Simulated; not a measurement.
# Cu2F4, PBE: a self-consistent calculation at fixed positions

Program: an electronic-structure code (development build), plane waves with its own PAW datasets. The cell is a known structure type with other elements put in, at an estimated volume. It was generated, and needn't be a real material.

## Input

Lengths are in Å, energies in eV and positions fractional. Keys for the starting density, mixing and convergence are left out.

```yaml
crystal:
  lattice:
    - [4.77396351, 0.0, 0.0]
    - [0.0, 4.77396351, 0.0]
    - [0.0, 0.0, 3.13817292]
  atoms:
    - { symbol: Cu, position: [0.0, 0.0, 0.0], spin: 1.0 }
    - { symbol: Cu, position: [0.5, 0.5, 0.5], spin: 1.0 }
    - { symbol: F, position: [0.304, 0.304, 0.0] }
    - { symbol: F, position: [0.696, 0.696, 0.0] }
    - { symbol: F, position: [0.804, 0.196, 0.5] }
    - { symbol: F, position: [0.196, 0.804, 0.5] }
kpoints:
  mp_grid: { grid: [4, 4, 6], shift: [0.5, 0.5, 0.0] }
magnetization:
  spin_polarized: true
scf:
  occupations: { method: fermi_dirac }
hamiltonian:
  pseudopotentials: { kind: paw }
  xc: pbe
basis:
  ecutwfc: 420
```

## Result

- Free energy: -16481.7212 eV per cell, -2746.9535 eV per atom (its zero depends on the PAW datasets)
- Energy extrapolated to zero smearing: -16481.6753 eV per cell
- Valence electrons: 66
- k-points at the start of the run: 12
- Spin: collinear
- Total spin moment of the cell: about 2.0 μB

Electrons near each atom are the smooth valence density's integral over a sphere (radii in Å: Cu 1.40, F 0.96). The spheres may overlap, only waves up to 11 Å⁻¹ are summed, and the values aren't ionic charges. The spin moments are the program's own, from other spheres that don't overlap.

| Atom | Electrons | Spin moment, μB |
|---|---|---|
| Cu 1 | 18.54 | 0.73 |
| Cu 2 | 18.54 | 0.73 |
| F 3 | 6.71 | 0.13 |
| F 4 | 6.71 | 0.13 |
| F 5 | 6.71 | 0.13 |
| F 6 | 6.71 | 0.13 |

Long-wave Fourier components of the smooth valence density, as its integral over the cell times exp(-iG·r), in electrons:

| h k l | d, Å | Re | Im |
|---|---|---|---|
| 1 1 0 | 3.376 | 32.6 | 0.00 |
| 1 -1 0 | 3.376 | 32.6 | 0.00 |
| 0 1 1 | 2.622 | 20.3 | 0.00 |
| 0 1 -1 | 2.622 | 20.3 | 0.00 |
| 1 0 1 | 2.622 | 20.3 | 0.00 |
| 1 0 -1 | 2.622 | 20.3 | 0.00 |
| 0 2 0 | 2.387 | 11.1 | 0.00 |
| 2 0 0 | 2.387 | 11.1 | 0.00 |
| 1 1 1 | 2.298 | -16.2 | 0.00 |
| 1 1 -1 | 2.298 | -16.2 | 0.00 |
| 1 -1 1 | 2.298 | 16.2 | 0.00 |
| 1 -1 -1 | 2.298 | 16.2 | 0.00 |
| 1 2 0 | 2.135 | 10.1 | 0.00 |
| 1 -2 0 | 2.135 | -10.1 | 0.00 |

This state isn't known to be the ground state.
